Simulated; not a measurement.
# Hf4C4, a composed functional: a self-consistent calculation at fixed positions

Program: an electronic-structure code (development build), plane waves with its own PAW datasets. The cell is strained, with displaced atoms. It was generated, and needn't be a real material.

## Input

Lengths are in Å, energies in eV and positions fractional. Keys for the starting density, mixing and convergence are left out.

```yaml
crystal:
  lattice:
    - [-2.270915, 2.298156, 4.523627]
    - [2.215426, -2.22799, 4.4608]
    - [2.236165, 2.256068, 0.003669]
  atoms:
    - { symbol: Hf, position: [0.020255, 0.988802, 0.986539] }
    - { symbol: Hf, position: [0.991316, 0.525112, 0.483706] }
    - { symbol: Hf, position: [0.509902, 0.980046, 0.47701] }
    - { symbol: Hf, position: [0.512576, 0.483, 0.013346] }
    - { symbol: C, position: [0.23895, 0.236596, 0.987224] }
    - { symbol: C, position: [0.249006, 0.757513, 0.52617] }
    - { symbol: C, position: [0.756235, 0.253001, 0.494048] }
    - { symbol: C, position: [0.755768, 0.743309, 0.018995] }
kpoints:
  mp_grid: { grid: [4, 4, 6], shift: [0.5, 0.5, 0.5] }
magnetization:
  spin_polarized: false
scf:
  occupations: { method: fermi_dirac }
  lower_state_search: "off"
hamiltonian:
  pseudopotentials: { kind: paw }
  xc: { exchange: r2scan, correlation: pbe }
basis:
  ecutwfc: 500
```

## Result

- Free energy: -63938.4624 eV per cell, -7992.3078 eV per atom (its zero depends on the PAW datasets)
- Energy extrapolated to zero smearing: -63938.4474 eV per cell
- Valence electrons: 120
- k-points at the start of the run: 48
- Spin: not polarised

Electrons near each atom are the smooth valence density's integral over a sphere (radii in Å: Hf 1.40, C 1.06). The spheres may overlap, only waves up to 11 Å⁻¹ are summed, and the values aren't ionic charges.

| Atom | Electrons |
|---|---|
| Hf 1 | 24.69 |
| Hf 2 | 24.61 |
| Hf 3 | 24.55 |
| Hf 4 | 24.48 |
| C 5 | 4.04 |
| C 6 | 4.20 |
| C 7 | 4.07 |
| C 8 | 4.24 |

Long-wave Fourier components of the smooth valence density, as its integral over the cell times exp(-iG·r), in electrons:

| h k l | d, Å | Re | Im |
|---|---|---|---|
| 1 0 0 | 5.246 | 0.45 | 1.54 |
| 0 1 0 | 5.149 | 0.43 | 5.47 |
| 1 1 0 | 4.492 | 0.14 | -0.63 |
| 1 -1 0 | 3.186 | 0.06 | -7.74 |
| 0 0 1 | 3.176 | 0.18 | -4.23 |
| 2 1 0 | 2.731 | -0.67 | -1.47 |
| 1 0 1 | 2.728 | 1.46 | 0.76 |
| 0 1 -1 | 2.711 | -0.19 | -7.21 |
| 1 0 -1 | 2.707 | -1.47 | -6.05 |
| 0 1 1 | 2.696 | 0.43 | -3.00 |
| 1 2 0 | 2.690 | -0.49 | -9.25 |
| 2 0 0 | 2.623 | 53.9 | -6.74 |
| 1 1 1 | 2.596 | 54.2 | 3.02 |
| 1 1 -1 | 2.591 | 53.8 | -5.45 |

This state isn't known to be the ground state.
